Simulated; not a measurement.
# Se6Cr2Cu2, PBE: a self-consistent calculation at fixed positions

Program: an electronic-structure code (development build), plane waves with its own PAW datasets. The cell is a known structure type with other elements put in, at an estimated volume. It was generated, and needn't be a real material.

## Input

Lengths are in Å, energies in eV and positions fractional. Keys for the starting density, mixing and convergence are left out.

```yaml
crystal:
  lattice:
    - [3.339527, 5.784229, 0.0]
    - [-3.339527, 5.784229, 0.0]
    - [0.0, 0.0, 5.726663]
  atoms:
    - { symbol: Se, position: [0.1614, 0.6772, 0.2715] }
    - { symbol: Se, position: [0.3228, 0.8386, 0.7715] }
    - { symbol: Se, position: [0.1614, 0.1614, 0.2715] }
    - { symbol: Se, position: [0.8386, 0.3228, 0.7715] }
    - { symbol: Se, position: [0.6772, 0.1614, 0.2715] }
    - { symbol: Se, position: [0.8386, 0.8386, 0.7715] }
    - { symbol: Cr, position: [0.0, 0.0, 0.9954] }
    - { symbol: Cr, position: [0.0, 0.0, 0.4954] }
    - { symbol: Cu, position: [0.3333, 0.3334, 0.75] }
    - { symbol: Cu, position: [0.6666, 0.6667, 0.25] }
kpoints:
  mp_grid: { grid: [3, 3, 3], shift: [0.0, 0.0, 0.5] }
magnetization:
  spin_polarized: false
scf:
  occupations: { method: methfessel_paxton, width: 0.0905 }
  lower_state_search: "off"
hamiltonian:
  pseudopotentials: { kind: paw }
  xc: pbe
basis:
  ecutwfc: 420
```

## Result

- Free energy: -52816.8771 eV per cell, -5281.6877 eV per atom (its zero depends on the PAW datasets)
- Energy extrapolated to zero smearing: -52816.8771 eV per cell
- Valence electrons: 162
- k-points at the start of the run: 10
- Spin: not polarised

Electrons near each atom are the smooth valence density's integral over a sphere (radii in Å: Se 1.40, Cr 1.40, Cu 1.40). The spheres may overlap, only waves up to 11 Å⁻¹ are summed, and the values aren't ionic charges.

| Atom | Electrons |
|---|---|
| Se 1 | 15.04 |
| Se 2 | 15.04 |
| Se 3 | 15.04 |
| Se 4 | 15.04 |
| Se 5 | 15.04 |
| Se 6 | 15.04 |
| Cr 7 | 14.10 |
| Cr 8 | 14.10 |
| Cu 9 | 17.91 |
| Cu 10 | 17.91 |

Long-wave Fourier components of the smooth valence density, as its integral over the cell times exp(-iG·r), in electrons:

| h k l | d, Å | Re | Im |
|---|---|---|---|
| 0 1 0 | 5.784 | 24.7 | 0.01 |
| 1 0 0 | 5.784 | 24.7 | -0.01 |
| 1 1 0 | 5.784 | 24.7 | 0.00 |
| 0 1 1 | 4.070 | 7.89 | 2.74 |
| 0 1 -1 | 4.070 | -7.89 | 2.76 |
| 1 0 1 | 4.070 | 7.89 | 2.76 |
| 1 0 -1 | 4.070 | -7.89 | 2.74 |
| 1 1 1 | 4.070 | -7.89 | -2.75 |
| 1 1 -1 | 4.070 | 7.89 | -2.75 |
| 1 -1 0 | 3.340 | 27.4 | 0.02 |
| 1 2 0 | 3.340 | 27.4 | -0.01 |
| 2 1 0 | 3.340 | 27.4 | 0.01 |
| 0 2 0 | 2.892 | -27.5 | 0.01 |
| 2 0 0 | 2.892 | -27.5 | -0.01 |

This state isn't known to be the ground state.
